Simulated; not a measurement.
# In2Sb4S8Br2, RPBE: a self-consistent calculation at fixed positions

Program: an electronic-structure code (development build), plane waves with its own PAW datasets. The cell is strained, with displaced atoms. It was generated, and needn't be a real material.

## Input

Lengths are in Å, energies in eV and positions fractional. Keys for the starting density, mixing and convergence are left out.

```yaml
crystal:
  lattice:
    - [-0.008944, 3.81999, -0.009624]
    - [10.007332, -1.933328, 0.032122]
    - [-4.407086, 1.945549, -9.989495]
  atoms:
    - { symbol: In, position: [0.297061, 0.114814, 0.430308] }
    - { symbol: In, position: [0.696042, 0.909936, 0.570082] }
    - { symbol: Sb, position: [0.039783, 0.316872, 0.227109] }
    - { symbol: Sb, position: [0.941555, 0.682944, 0.781224] }
    - { symbol: Sb, position: [0.697461, 0.31118, 0.913516] }
    - { symbol: Sb, position: [0.340184, 0.671396, 0.074058] }
    - { symbol: S, position: [0.209352, 0.075047, 0.662169] }
    - { symbol: S, position: [0.75968, 0.91379, 0.348042] }
    - { symbol: S, position: [0.305497, 0.504639, 0.874634] }
    - { symbol: S, position: [0.669788, 0.483775, 0.124589] }
    - { symbol: S, position: [0.082109, 0.16284, 0.973274] }
    - { symbol: S, position: [0.907282, 0.816305, 0.014091] }
    - { symbol: S, position: [0.495213, 0.156539, 0.230116] }
    - { symbol: S, position: [0.516868, 0.875402, 0.786815] }
    - { symbol: Br, position: [0.884182, 0.303584, 0.506628] }
    - { symbol: Br, position: [0.098445, 0.67314, 0.473221] }
kpoints:
  mp_grid: { grid: [5, 2, 2], shift: [0.0, 0.5, 0.0] }
magnetization:
  spin_polarized: false
scf:
  occupations: { method: fermi_dirac }
  lower_state_search: "off"
hamiltonian:
  pseudopotentials: { kind: paw }
  xc: rpbe
basis:
  ecutwfc: 420
```

## Result

- Free energy: -50011.6698 eV per cell, -3125.7294 eV per atom (its zero depends on the PAW datasets)
- Energy extrapolated to zero smearing: -50011.6695 eV per cell
- Valence electrons: 148
- k-points at the start of the run: 10
- Spin: not polarised

Electrons near each atom are the smooth valence density's integral over a sphere (radii in Å: In 1.40, Sb 1.40, S 1.32, Br 1.40). The spheres may overlap, only waves up to 11 Å⁻¹ are summed, and the values aren't ionic charges.

| Atom | Electrons |
|---|---|
| In 1 | 11.55 |
| In 2 | 11.57 |
| Sb 3 | 13.00 |
| Sb 4 | 12.98 |
| Sb 5 | 13.11 |
| Sb 6 | 13.24 |
| S 7 | 5.41 |
| S 8 | 5.35 |
| S 9 | 5.59 |
| S 10 | 5.48 |
| S 11 | 5.27 |
| S 12 | 5.42 |
| S 13 | 5.48 |
| S 14 | 5.25 |
| Br 15 | 6.23 |
| Br 16 | 6.10 |

Long-wave Fourier components of the smooth valence density, as its integral over the cell times exp(-iG·r), in electrons:

| h k l | d, Å | Re | Im |
|---|---|---|---|
| 0 0 1 | 9.973 | 9.18 | 0.59 |
| 0 1 0 | 9.142 | 1.74 | -2.84 |
| 0 1 -1 | 8.732 | -10.5 | -0.19 |
| 0 1 1 | 5.686 | -46.7 | 4.32 |
| 0 1 -2 | 5.394 | -7.84 | 1.61 |
| 0 2 -1 | 4.993 | -15.0 | -2.92 |
| 0 0 2 | 4.986 | 10.0 | 5.20 |
| 0 2 0 | 4.571 | -24.2 | -2.87 |
| 0 2 -2 | 4.366 | -0.99 | 1.93 |
| 0 1 2 | 3.780 | 18.0 | 1.22 |
| 1 -1 1 | 3.737 | 9.01 | 0.20 |
| 1 0 0 | 3.727 | 8.57 | 2.71 |
| 0 2 1 | 3.634 | -14.2 | 1.45 |
| 0 1 -3 | 3.634 | -18.8 | 0.02 |

This state isn't known to be the ground state.
